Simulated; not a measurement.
# C11, r2SCAN: a self-consistent calculation at fixed positions

Program: an electronic-structure code (development build), plane waves with its own PAW datasets. The cell is a slab in vacuum. It was generated, and needn't be a real material.

## Input

Lengths are in Å, energies in eV and positions fractional. Keys for the starting density, mixing and convergence are left out.

```yaml
crystal:
  lattice:
    - [2.060818, 0.0, 0.0]
    - [1.112842, -1.891518, 0.0]
    - [0.0, 0.0, 34.50105939]
  atoms:
    - { symbol: C, position: [0.051599, 0.307597, 0.24636925] }
    - { symbol: C, position: [0.354473, 0.367811, 0.29612577] }
    - { symbol: C, position: [0.650186, 0.045549, 0.34187129] }
    - { symbol: C, position: [0.915866, 0.998353, 0.39589835] }
    - { symbol: C, position: [0.324672, 0.590131, 0.45438132] }
    - { symbol: C, position: [0.761869, 0.656712, 0.50211234] }
    - { symbol: C, position: [0.955393, 0.072925, 0.54539818] }
    - { symbol: C, position: [0.27898, 0.3828, 0.59608355] }
    - { symbol: C, position: [0.660565, 0.710321, 0.65169803] }
    - { symbol: C, position: [0.009153, 0.897991, 0.70029936] }
    - { symbol: C, position: [0.174001, 0.428147, 0.75363075] }
kpoints:
  mp_grid: { grid: [10, 9, 1], shift: [0.5, 0.5, 0.0] }
magnetization:
  spin_polarized: false
scf:
  occupations: { method: fermi_dirac }
  lower_state_search: "off"
hamiltonian:
  pseudopotentials: { kind: paw }
  xc: r2scan
efield:
  axis: 3
  dipole_correction: true
  amplitude: -0.038
basis:
  ecutwfc: 500
```

## Result

- Free energy: -2718.1895 eV per cell, -247.1081 eV per atom (its zero depends on the PAW datasets)
- Energy extrapolated to zero smearing: -2718.1260 eV per cell
- Valence electrons: 44
- k-points at the start of the run: 45
- Spin: not polarised

Electrons near each atom are the smooth valence density's integral over a sphere (radii in Å: C 1.06). The spheres may overlap, only waves up to 11 Å⁻¹ are summed, and the values aren't ionic charges.

| Atom | Electrons |
|---|---|
| C 1 | 3.35 |
| C 2 | 3.66 |
| C 3 | 3.60 |
| C 4 | 3.36 |
| C 5 | 3.43 |
| C 6 | 3.67 |
| C 7 | 3.60 |
| C 8 | 3.37 |
| C 9 | 3.43 |
| C 10 | 3.46 |
| C 11 | 3.27 |

Long-wave Fourier components of the smooth valence density, as its integral over the cell times exp(-iG·r), in electrons:

| h k l | d, Å | Re | Im |
|---|---|---|---|
| 0 0 1 | 34.501 | -24.7 | -0.23 |
| 0 0 2 | 17.250 | -4.24 | -0.23 |
| 0 0 3 | 11.500 | 6.46 | 0.97 |
| 0 0 4 | 8.625 | 5.40 | -1.10 |
| 0 0 5 | 6.900 | -4.78 | 0.61 |
| 0 0 6 | 5.750 | -2.05 | -0.25 |
| 0 0 7 | 4.929 | 0.38 | 0.30 |
| 0 0 8 | 4.313 | 2.66 | -0.29 |
| 0 0 9 | 3.833 | 0.67 | -0.07 |
| 0 0 10 | 3.450 | -2.06 | 0.42 |
| 0 0 11 | 3.136 | -1.86 | -0.40 |
| 0 0 12 | 2.875 | 2.06 | 0.15 |
| 0 0 13 | 2.654 | 2.45 | 0.13 |
| 0 0 14 | 2.464 | -2.89 | -0.54 |

This state isn't known to be the ground state.
